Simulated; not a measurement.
# CrNaS2, a composed functional: a self-consistent calculation at fixed positions

Program: an electronic-structure code (development build), plane waves with its own PAW datasets. The cell matches entry 1527169 of the Crystallography Open Database, at 0.969 times its volume per atom.

## Input

Lengths are in Å, energies in eV and positions fractional. Keys for the starting density, mixing and convergence are left out.

```yaml
crystal:
  lattice:
    - [6.79822064, 0.0, 0.0]
    - [5.89926234, 3.37853754, 0.0]
    - [5.89926234, 1.56967649, 2.99176134]
  atoms:
    - { symbol: Cr, position: [0.0, 0.0, 0.0], spin: 3.0 }
    - { symbol: Na, position: [0.5, 0.5, 0.5] }
    - { symbol: S, position: [0.264, 0.264, 0.264] }
    - { symbol: S, position: [0.736, 0.736, 0.736] }
kpoints:
  mp_grid: { grid: [6, 6, 6], shift: [0, 0, 0] }
magnetization:
  spin_polarized: true
scf:
  occupations: { method: fermi_dirac }
hamiltonian:
  pseudopotentials: { kind: paw }
  xc:
    exchange: pbe
    correlation: pbe
    exx: { coeff: 0.498, omega: 0.173 }
basis:
  ecutwfc: 420
```

## Result

- Free energy: -6674.6990 eV per cell, -1668.6748 eV per atom (its zero depends on the PAW datasets)
- Energy extrapolated to zero smearing: -6674.6990 eV per cell
- Valence electrons: 35
- k-points at the start of the run: 32
- Spin: collinear
- Total spin moment of the cell: about 3.0 μB

Electrons near each atom are the smooth valence density's integral over a sphere (radii in Å: Cr 1.40, Na 1.40, S 1.32). The spheres may overlap, only waves up to 11 Å⁻¹ are summed, and the values aren't ionic charges. The spin moments are the program's own, from other spheres that don't overlap.

| Atom | Electrons | Spin moment, μB |
|---|---|---|
| Cr 1 | 13.24 | 2.93 |
| Na 2 | 8.36 | 0.00 |
| S 3 | 5.52 | -0.09 |
| S 4 | 5.52 | -0.09 |

Long-wave Fourier components of the smooth valence density, as its integral over the cell times exp(-iG·r), in electrons:

| h k l | d, Å | Re | Im |
|---|---|---|---|
| 1 1 1 | 6.492 | 7.01 | 0.00 |
| 2 2 2 | 3.246 | 11.3 | 0.00 |
| 0 1 0 | 2.992 | 2.12 | 0.00 |
| 1 0 0 | 2.992 | 2.12 | 0.00 |
| 0 0 1 | 2.992 | 2.12 | 0.00 |
| 1 0 1 | 2.891 | 10.6 | 0.00 |
| 0 1 1 | 2.891 | 10.6 | 0.00 |
| 1 1 0 | 2.891 | 10.6 | 0.00 |
| 2 1 1 | 2.571 | 18.2 | 0.00 |
| 1 1 2 | 2.571 | 18.2 | 0.00 |
| 1 2 1 | 2.571 | 18.2 | 0.00 |
| 2 1 2 | 2.390 | 0.47 | 0.00 |
| 2 2 1 | 2.390 | 0.47 | 0.00 |
| 1 2 2 | 2.390 | 0.47 | 0.00 |

This state isn't known to be the ground state.
